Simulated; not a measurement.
# Si4Be2B, PBEsol: a self-consistent calculation at fixed positions

Program: an electronic-structure code (development build), plane waves with its own PAW datasets. The cell is a crystal's, with a point defect. It was generated, and needn't be a real material.

## Input

Lengths are in Å, energies in eV and positions fractional. Keys for the starting density, mixing and convergence are left out.

```yaml
crystal:
  lattice:
    - [1.822696, 2.840491, -3.549009]
    - [-1.714175, 2.812097, 0.027973]
    - [1.869797, 2.936206, 3.64936]
  atoms:
    - { symbol: Si, position: [0.418759, 0.321944, 0.914359] }
    - { symbol: Si, position: [0.929938, 0.337574, 0.420518] }
    - { symbol: Si, position: [0.083325, 0.672826, 0.578228] }
    - { symbol: Si, position: [0.578652, 0.663773, 0.082598] }
    - { symbol: Be, position: [0.0106, 0.987774, 0.997831] }
    - { symbol: Be, position: [0.502695, 0.005415, 0.508706] }
    - { symbol: B, position: [0.738812, 0.042348, 0.245221] }
kpoints:
  mp_grid: { grid: [4, 6, 4], shift: [0.0, 0.0, 0.0] }
magnetization:
  spin_polarized: false
scf:
  occupations: { method: fermi_dirac }
  lower_state_search: "off"
hamiltonian:
  pseudopotentials: { kind: paw }
  xc: pbesol
basis:
  ecutwfc: 420
```

## Result

- Free energy: -2806.2372 eV per cell, -400.8910 eV per atom (its zero depends on the PAW datasets)
- Energy extrapolated to zero smearing: -2806.1915 eV per cell
- Valence electrons: 23
- k-points at the start of the run: 52
- Spin: not polarised

Electrons near each atom are the smooth valence density's integral over a sphere (radii in Å: Si 1.40, Be 1.31, B 1.15). The spheres may overlap, only waves up to 11 Å⁻¹ are summed, and the values aren't ionic charges.

| Atom | Electrons |
|---|---|
| Si 1 | 4.81 |
| Si 2 | 5.09 |
| Si 3 | 4.82 |
| Si 4 | 5.13 |
| Be 5 | 2.00 |
| Be 6 | 2.08 |
| B 7 | 3.94 |

Long-wave Fourier components of the smooth valence density, as its integral over the cell times exp(-iG·r), in electrons:

| h k l | d, Å | Re | Im |
|---|---|---|---|
| 0 0 1 | 4.737 | -0.02 | -2.09 |
| 1 0 0 | 4.623 | -0.11 | 1.88 |
| 1 0 -1 | 3.598 | -7.16 | 0.05 |
| 1 0 1 | 3.079 | -0.07 | 0.10 |
| 0 1 1 | 3.012 | -0.24 | -1.35 |
| 1 1 0 | 2.972 | 0.18 | 1.48 |
| 0 1 0 | 2.959 | 0.35 | -0.39 |
| 1 1 1 | 2.847 | 0.55 | -0.29 |
| 0 0 2 | 2.368 | 0.49 | -0.07 |
| 2 0 0 | 2.311 | 0.39 | -0.23 |
| 1 -1 -1 | 2.290 | 0.16 | -0.36 |
| 1 1 -1 | 2.281 | 0.15 | 0.22 |
| 0 1 2 | 2.262 | 0.01 | 0.24 |
| 1 0 -2 | 2.254 | 0.03 | -0.89 |

This state isn't known to be the ground state.
